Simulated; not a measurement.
# Co2Li2P2, r2SCAN: a self-consistent calculation at fixed positions

Program: an electronic-structure code (development build), plane waves with its own PAW datasets. The cell is a known structure type with other elements put in, then strained and with its atoms displaced. It was generated, and needn't be a real material.

## Input

Lengths are in Å, energies in eV and positions fractional. Keys for the starting density, mixing and convergence are left out.

```yaml
crystal:
  lattice:
    - [3.707237, 0.013557, -0.030507]
    - [0.013557, 3.713699, 0.002106]
    - [-0.049781, 0.003436, 6.034155]
  atoms:
    - { symbol: Co, position: [0.999236, 0.989767, 0.997203] }
    - { symbol: Co, position: [0.50307, 0.516, 0.0238] }
    - { symbol: Li, position: [0.524444, 0.007087, 0.765647] }
    - { symbol: Li, position: [0.990962, 0.517778, 0.241945] }
    - { symbol: P, position: [0.519158, 0.022204, 0.233105] }
    - { symbol: P, position: [0.999089, 0.496568, 0.7687] }
kpoints:
  mp_grid: { grid: [5, 5, 3], shift: [0.5, 0.0, 0.5] }
magnetization:
  spin_polarized: false
scf:
  occupations: { method: fermi_dirac }
  lower_state_search: "off"
hamiltonian:
  pseudopotentials: { kind: paw }
  xc: r2scan
basis:
  ecutwfc: 500
```

## Result

- Free energy: -12193.9310 eV per cell, -2032.3218 eV per atom (its zero depends on the PAW datasets)
- Energy extrapolated to zero smearing: -12193.8696 eV per cell
- Valence electrons: 50
- k-points at the start of the run: 38
- Spin: not polarised

Electrons near each atom are the smooth valence density's integral over a sphere (radii in Å: Co 1.39, Li 1.40, P 1.39). The spheres may overlap, only waves up to 11 Å⁻¹ are summed, and the values aren't ionic charges.

| Atom | Electrons |
|---|---|
| Co 1 | 17.24 |
| Co 2 | 17.25 |
| Li 3 | 3.25 |
| Li 4 | 3.34 |
| P 5 | 4.80 |
| P 6 | 4.64 |

Long-wave Fourier components of the smooth valence density, as its integral over the cell times exp(-iG·r), in electrons:

| h k l | d, Å | Re | Im |
|---|---|---|---|
| 0 0 1 | 6.034 | 32.4 | -2.08 |
| 0 1 0 | 3.714 | 0.03 | 2.02 |
| 1 0 0 | 3.707 | 0.05 | 1.13 |
| 1 0 -1 | 3.182 | 0.00 | -1.94 |
| 0 1 1 | 3.164 | 0.51 | 4.22 |
| 1 0 1 | 3.135 | 0.15 | 2.60 |
| 0 0 2 | 3.017 | 17.6 | -3.09 |
| 1 1 0 | 2.633 | 17.5 | 0.15 |
| 1 -1 0 | 2.614 | 17.5 | 0.15 |
| 1 1 -1 | 2.423 | 21.7 | 0.98 |
| 1 -1 -1 | 2.409 | 21.8 | 1.68 |
| 1 1 1 | 2.404 | 21.2 | -1.89 |
| 1 -1 1 | 2.388 | 21.0 | -1.21 |
| 1 0 -2 | 2.359 | 0.40 | -3.61 |

This state isn't known to be the ground state.
